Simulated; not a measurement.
# Rh4Lu4Si4, PBE: a self-consistent calculation at fixed positions

Program: an electronic-structure code (development build), plane waves with its own PAW datasets. The cell is disordered. It was generated, and needn't be a real material.

## Input

Lengths are in Å, energies in eV and positions fractional. Keys for the starting density, mixing and convergence are left out.

```yaml
crystal:
  lattice:
    - [5.100553, 0.06381, 0.671137]
    - [0.600541, 6.90179, -0.153495]
    - [-0.710398, -0.500851, 6.090363]
  atoms:
    - { symbol: Rh, position: [0.03748, 0.920387, 0.354897] }
    - { symbol: Rh, position: [0.116988, 0.696425, 0.709456] }
    - { symbol: Rh, position: [0.91235, 0.245305, 0.886945] }
    - { symbol: Rh, position: [0.652372, 0.624705, 0.970423] }
    - { symbol: Lu, position: [0.571474, 0.907305, 0.679886] }
    - { symbol: Lu, position: [0.158578, 0.550453, 0.118982] }
    - { symbol: Lu, position: [0.168694, 0.298255, 0.497021] }
    - { symbol: Lu, position: [0.537817, 0.010227, 0.187299] }
    - { symbol: Si, position: [0.672512, 0.246354, 0.562705] }
    - { symbol: Si, position: [0.568182, 0.630826, 0.352544] }
    - { symbol: Si, position: [0.407925, 0.257119, 0.868676] }
    - { symbol: Si, position: [0.759227, 0.340561, 0.246979] }
kpoints:
  mp_grid: { grid: [4, 3, 3], shift: [0.5, 0.5, 0.5] }
magnetization:
  spin_polarized: false
scf:
  occupations: { method: fermi_dirac }
  lower_state_search: "off"
hamiltonian:
  pseudopotentials: { kind: paw }
  xc: pbe
basis:
  ecutwfc: 420
```

## Result

- Free energy: -87085.2962 eV per cell, -7257.1080 eV per atom (its zero depends on the PAW datasets)
- Energy extrapolated to zero smearing: -87085.1762 eV per cell
- Valence electrons: 184
- k-points at the start of the run: 18
- Spin: not polarised

Electrons near each atom are the smooth valence density's integral over a sphere (radii in Å: Rh 1.40, Lu 1.40, Si 1.40). The spheres may overlap, only waves up to 11 Å⁻¹ are summed, and the values aren't ionic charges.

| Atom | Electrons |
|---|---|
| Rh 1 | 16.16 |
| Rh 2 | 16.04 |
| Rh 3 | 16.47 |
| Rh 4 | 16.34 |
| Lu 5 | 23.16 |
| Lu 6 | 23.22 |
| Lu 7 | 23.28 |
| Lu 8 | 23.14 |
| Si 9 | 4.08 |
| Si 10 | 3.68 |
| Si 11 | 3.77 |
| Si 12 | 4.12 |

Long-wave Fourier components of the smooth valence density, as its integral over the cell times exp(-iG·r), in electrons:

| h k l | d, Å | Re | Im |
|---|---|---|---|
| 0 1 0 | 6.852 | 7.45 | 7.26 |
| 0 0 1 | 6.111 | 3.80 | -2.76 |
| 1 0 0 | 5.120 | 4.97 | -11.6 |
| 0 1 -1 | 4.846 | -17.2 | 13.7 |
| 0 1 1 | 4.321 | -27.7 | 7.48 |
| 1 1 0 | 4.308 | -38.2 | 9.84 |
| 1 0 1 | 3.973 | -22.4 | 19.1 |
| 1 -1 0 | 3.922 | -27.3 | 38.4 |
| 1 0 -1 | 3.878 | 2.78 | 20.7 |
| 1 1 -1 | 3.609 | -8.20 | -3.40 |
| 1 1 1 | 3.439 | 25.0 | -1.73 |
| 1 -1 1 | 3.436 | -30.4 | 0.45 |
| 0 2 0 | 3.426 | 6.84 | 4.11 |
| 1 -1 -1 | 3.181 | -11.1 | 1.36 |

This state isn't known to be the ground state.
